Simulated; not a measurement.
# Ho4P4, PBE: a self-consistent calculation at fixed positions

Program: an electronic-structure code (development build), plane waves with its own PAW datasets. The cell is strained, with displaced atoms. It was generated, and needn't be a real material.

## Input

Lengths are in Å, energies in eV and positions fractional. Keys for the starting density, mixing and convergence are left out.

```yaml
crystal:
  lattice:
    - [-2.800769, -0.024237, 2.827061]
    - [2.760374, -5.796311, 2.83514]
    - [2.762453, 5.749916, 2.740271]
  atoms:
    - { symbol: Ho, position: [0.008522, 0.994074, 0.988103] }
    - { symbol: Ho, position: [0.004173, 0.509065, 0.514678] }
    - { symbol: Ho, position: [0.508366, 0.004789, 0.495498] }
    - { symbol: Ho, position: [0.493437, 0.501996, 0.995106] }
    - { symbol: P, position: [0.007808, 0.253036, 0.749898] }
    - { symbol: P, position: [0.006757, 0.744413, 0.248384] }
    - { symbol: P, position: [0.50189, 0.240352, 0.241801] }
    - { symbol: P, position: [0.482253, 0.752066, 0.74216] }
kpoints:
  mp_grid: { grid: [5, 3, 3], shift: [0.0, 0.5, 0.5] }
magnetization:
  spin_polarized: false
scf:
  occupations: { method: fermi_dirac }
  lower_state_search: "off"
hamiltonian:
  pseudopotentials: { kind: paw }
  xc: pbe
basis:
  ecutwfc: 420
```

## Result

- Free energy: -48301.3467 eV per cell, -6037.6683 eV per atom (its zero depends on the PAW datasets)
- Energy extrapolated to zero smearing: -48300.0353 eV per cell
- Valence electrons: 104
- k-points at the start of the run: 23
- Spin: not polarised

Electrons near each atom are the smooth valence density's integral over a sphere (radii in Å: Ho 1.40, P 1.39). The spheres may overlap, only waves up to 11 Å⁻¹ are summed, and the values aren't ionic charges.

| Atom | Electrons |
|---|---|
| Ho 1 | 18.96 |
| Ho 2 | 18.95 |
| Ho 3 | 18.94 |
| Ho 4 | 18.95 |
| P 5 | 4.59 |
| P 6 | 4.55 |
| P 7 | 4.51 |
| P 8 | 4.64 |

Long-wave Fourier components of the smooth valence density, as its integral over the cell times exp(-iG·r), in electrons:

| h k l | d, Å | Re | Im |
|---|---|---|---|
| 0 1 0 | 6.525 | 0.09 | 1.44 |
| 0 0 1 | 6.455 | 0.08 | 3.16 |
| 0 1 -1 | 5.772 | 0.02 | 1.58 |
| 1 0 0 | 3.979 | 0.02 | -1.68 |
| 0 1 1 | 3.924 | -0.25 | -1.21 |
| 0 2 -1 | 3.471 | 0.66 | 0.83 |
| 0 1 -2 | 3.440 | -0.07 | -3.73 |
| 1 1 0 | 3.419 | 0.07 | 2.62 |
| 1 0 1 | 3.389 | 0.47 | 0.65 |
| 1 0 -1 | 3.386 | -0.44 | -4.18 |
| 1 -1 0 | 3.376 | -0.66 | -0.64 |
| 1 1 -1 | 3.295 | 48.5 | -2.73 |
| 0 2 0 | 3.262 | 48.3 | -2.08 |
| 1 -1 1 | 3.258 | 48.4 | 0.06 |

This state isn't known to be the ground state.
